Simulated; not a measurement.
# FeAs3, a composed functional: a self-consistent calculation at fixed positions

Program: an electronic-structure code (development build), plane waves with its own PAW datasets. The cell is a known structure type with other elements put in, then strained and with its atoms displaced. It was generated, and needn't be a real material.

## Input

Lengths are in Å, energies in eV and positions fractional. Keys for the starting density, mixing and convergence are left out.

```yaml
crystal:
  lattice:
    - [3.884147, 0.006467, -0.004558]
    - [0.006467, 3.869593, -0.049269]
    - [-0.004558, -0.049269, 3.899403]
  atoms:
    - { symbol: Fe, position: [0.03226, 0.060605, 0.987759] }
    - { symbol: As, position: [0.064088, 0.550922, 0.506938] }
    - { symbol: As, position: [0.458073, 0.006376, 0.47081] }
    - { symbol: As, position: [0.466632, 0.503741, 0.999904] }
kpoints:
  mp_grid: { grid: [5, 5, 5], shift: [0.5, 0.0, 0.5] }
magnetization:
  spin_polarized: false
scf:
  occupations: { method: gaussian, width: 0.0233 }
  lower_state_search: "off"
hamiltonian:
  pseudopotentials: { kind: paw }
  xc: { exchange: r2scan, correlation: pbesol }
basis:
  ecutwfc: 500
```

## Result

- Free energy: -19095.3187 eV per cell, -4773.8297 eV per atom (its zero depends on the PAW datasets)
- Energy extrapolated to zero smearing: -19095.3180 eV per cell
- Valence electrons: 61
- k-points at the start of the run: 63
- Spin: not polarised

Electrons near each atom are the smooth valence density's integral over a sphere (radii in Å: Fe 1.40, As 1.40). The spheres may overlap, only waves up to 11 Å⁻¹ are summed, and the values aren't ionic charges.

| Atom | Electrons |
|---|---|
| Fe 1 | 15.78 |
| As 2 | 14.44 |
| As 3 | 14.40 |
| As 4 | 14.38 |

Long-wave Fourier components of the smooth valence density, as its integral over the cell times exp(-iG·r), in electrons:

| h k l | d, Å | Re | Im |
|---|---|---|---|
| 0 0 1 | 3.898 | 1.62 | -0.60 |
| 1 0 0 | 3.884 | 0.90 | -12.6 |
| 0 1 0 | 3.869 | 1.08 | -1.40 |
| 0 1 -1 | 2.781 | 0.17 | -5.15 |
| 1 0 -1 | 2.755 | 1.78 | -0.97 |
| 1 0 1 | 2.748 | 1.54 | 4.74 |
| 1 1 0 | 2.745 | 2.02 | -0.20 |
| 1 -1 0 | 2.736 | 1.46 | 2.01 |
| 0 1 1 | 2.712 | 0.40 | -7.75 |
| 1 1 -1 | 2.266 | 29.7 | -9.16 |
| 1 -1 1 | 2.257 | 32.1 | 6.95 |
| 1 1 1 | 2.224 | 28.9 | -5.51 |
| 1 -1 -1 | 2.223 | 32.8 | 3.37 |
| 0 0 2 | 1.949 | 28.6 | 3.16 |

This state isn't known to be the ground state.
